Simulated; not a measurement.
# SbO3K7, a composed functional: a self-consistent calculation at fixed positions

Program: an electronic-structure code (development build), plane waves with its own PAW datasets. The system is an isolated atom, molecule or cluster in a periodic box.

## Input

Lengths are in Å, energies in eV and positions fractional. Keys for the starting density, mixing and convergence are left out.

```yaml
crystal:
  lattice:
    - [12.082489, 0.0, 0.0]
    - [0.0, 15.176936, 0.0]
    - [0.0, 0.0, 14.054793]
  atoms:
    - { symbol: Sb, position: [0.675678383, 0.467484806, 0.662505242] }
    - { symbol: O, position: [0.574347616, 0.393839188, 0.721190316] }
    - { symbol: O, position: [0.569374164, 0.548337464, 0.635183955] }
    - { symbol: K, position: [0.38812079, 0.583339097, 0.684672228] }
    - { symbol: K, position: [0.428256006, 0.415529948, 0.567655539] }
    - { symbol: K, position: [0.488999702, 0.258195229, 0.689687679] }
    - { symbol: K, position: [0.578716843, 0.443471202, 0.400523262] }
    - { symbol: K, position: [0.518480418, 0.602015023, 0.278809684] }
    - { symbol: O, position: [0.658252845, 0.411744122, 0.546934683] }
    - { symbol: K, position: [0.618777569, 0.278084712, 0.28602546] }
    - { symbol: K, position: [0.324321617, 0.741804771, 0.563398756] }
kpoints:
  mp_grid: { grid: [1, 1, 1], shift: [0.0, 0.0, 0.0] }
magnetization:
  spin_polarized: false
scf:
  occupations: { method: fermi_dirac }
  lower_state_search: "off"
hamiltonian:
  pseudopotentials: { kind: paw }
  xc: { exchange: rpbe, correlation: lda }
basis:
  ecutwfc: 420
```

## Result

- Free energy: -19217.1833 eV per cell, -1747.0167 eV per atom (its zero depends on the PAW datasets)
- Energy extrapolated to zero smearing: -19217.0717 eV per cell
- Valence electrons: 96
- k-points at the start of the run: 1
- Spin: not polarised

Electrons near each atom are the smooth valence density's integral over a sphere (radii in Å: Sb 1.40, O 0.95, K 1.40). The spheres may overlap, only waves up to 11 Å⁻¹ are summed, and the values aren't ionic charges.

| Atom | Electrons |
|---|---|
| Sb 1 | 14.18 |
| O 2 | 5.75 |
| O 3 | 5.78 |
| K 4 | 7.90 |
| K 5 | 7.88 |
| K 6 | 7.88 |
| K 7 | 7.94 |
| K 8 | 7.80 |
| O 9 | 5.76 |
| K 10 | 7.81 |
| K 11 | 7.81 |

Long-wave Fourier components of the smooth valence density, as its integral over the cell times exp(-iG·r), in electrons:

| h k l | d, Å | Re | Im |
|---|---|---|---|
| 0 1 0 | 15.177 | -62.7 | -14.5 |
| 0 0 1 | 14.055 | -51.4 | 25.6 |
| 1 0 0 | 12.082 | -69.0 | 16.9 |
| 0 1 1 | 10.312 | 37.9 | -15.2 |
| 0 1 -1 | 10.312 | 31.5 | 24.9 |
| 1 1 0 | 9.453 | 65.3 | -5.27 |
| 1 -1 0 | 9.453 | 25.2 | -32.1 |
| 1 0 1 | 9.162 | 36.4 | -21.1 |
| 1 0 -1 | 9.162 | 34.1 | 9.51 |
| 1 1 1 | 7.844 | -35.7 | 18.0 |
| 1 1 -1 | 7.844 | -36.7 | -8.45 |
| 1 -1 1 | 7.844 | -0.96 | 24.7 |
| 1 -1 -1 | 7.844 | -25.2 | 8.25 |
| 0 2 0 | 7.588 | 14.5 | 13.8 |

This state isn't known to be the ground state.
